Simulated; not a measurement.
# FeO3La, LDA with spin-orbit coupling: a self-consistent calculation at fixed positions

Program: an electronic-structure code (development build), plane waves with its own PAW datasets. The cell is strained, with displaced atoms. It was generated, and needn't be a real material.

## Input

Lengths are in Å, energies in eV and positions fractional. Keys for the starting density, mixing and convergence are left out.

```yaml
crystal:
  lattice:
    - [3.891743, -0.002331, 0.000208]
    - [-0.002331, 3.889122, -0.000562]
    - [0.000208, -0.000562, 3.890364]
  atoms:
    - { symbol: Fe, position: [0.556249, 0.512637, 0.476871], spin: 4, spin_axis: [1.0, -0.0006, 5.0e-05] }
    - { symbol: O, position: [0.52825, 0.517085, 0.044468] }
    - { symbol: O, position: [0.006488, 0.50498, 0.498316] }
    - { symbol: O, position: [0.568559, 0.040393, 0.494654] }
    - { symbol: La, position: [0.99594, 0.960788, 0.031664] }
kpoints:
  mp_grid: { grid: [5, 5, 5], shift: [0.5, 0.5, 0.5] }
magnetization:
  noncollinear: true
  spin_orbit: true
scf:
  occupations: { method: gaussian, width: 0.0164 }
hamiltonian:
  pseudopotentials: { kind: paw_fr }
  xc: lda
basis:
  ecutwfc: 420
```

## Result

- Free energy: -12170.9374 eV per cell, -2434.1875 eV per atom (its zero depends on the PAW datasets)
- Energy extrapolated to zero smearing: -12170.9371 eV per cell
- Valence electrons: 45
- k-points at the start of the run: 125
- Spin: spinor wavefunctions
- Total spin moment of the cell: about (1.6, 0.4, 2.1) μB

Electrons near each atom are the smooth valence density's integral over a sphere (radii in Å: Fe 1.40, O 0.95, La 1.40). The spheres may overlap, only waves up to 11 Å⁻¹ are summed, and the values aren't ionic charges. The spin moments are the program's own, under a smooth weight round each atom that overlaps its neighbours', so an atom can show some of a neighbour's spin and they needn't add up to the total.

| Atom | Electrons | Spin moment (x, y, z), μB |
|---|---|---|
| Fe 1 | 17.43 | 1.30, 0.33, 1.78 |
| O 2 | 5.74 | 0.24, 0.06, 0.33 |
| O 3 | 5.71 | 0.20, 0.05, 0.27 |
| O 4 | 5.68 | 0.17, 0.04, 0.23 |
| La 5 | 8.16 | 0.00, 0.00, 0.01 |

Long-wave Fourier components of the smooth valence density, as its integral over the cell times exp(-iG·r), in electrons:

| h k l | d, Å | Re | Im |
|---|---|---|---|
| 1 0 0 | 3.892 | -10.8 | 7.41 |
| 0 0 1 | 3.890 | -12.3 | -4.63 |
| 0 1 0 | 3.889 | -12.3 | 1.87 |
| 1 -1 0 | 2.753 | 9.54 | -3.17 |
| 1 0 1 | 2.752 | 9.78 | -2.45 |
| 1 0 -1 | 2.751 | 8.11 | -6.48 |
| 0 1 -1 | 2.751 | 9.56 | -0.62 |
| 0 1 1 | 2.750 | 10.3 | 3.31 |
| 1 1 0 | 2.749 | 9.61 | -1.78 |
| 1 -1 1 | 2.247 | 2.93 | -1.37 |
| 1 -1 -1 | 2.247 | 3.94 | 3.69 |
| 1 1 -1 | 2.245 | 3.71 | 3.45 |
| 1 1 1 | 2.245 | 2.39 | -1.41 |
| 2 0 0 | 1.946 | 14.9 | -8.64 |

This state isn't known to be the ground state.
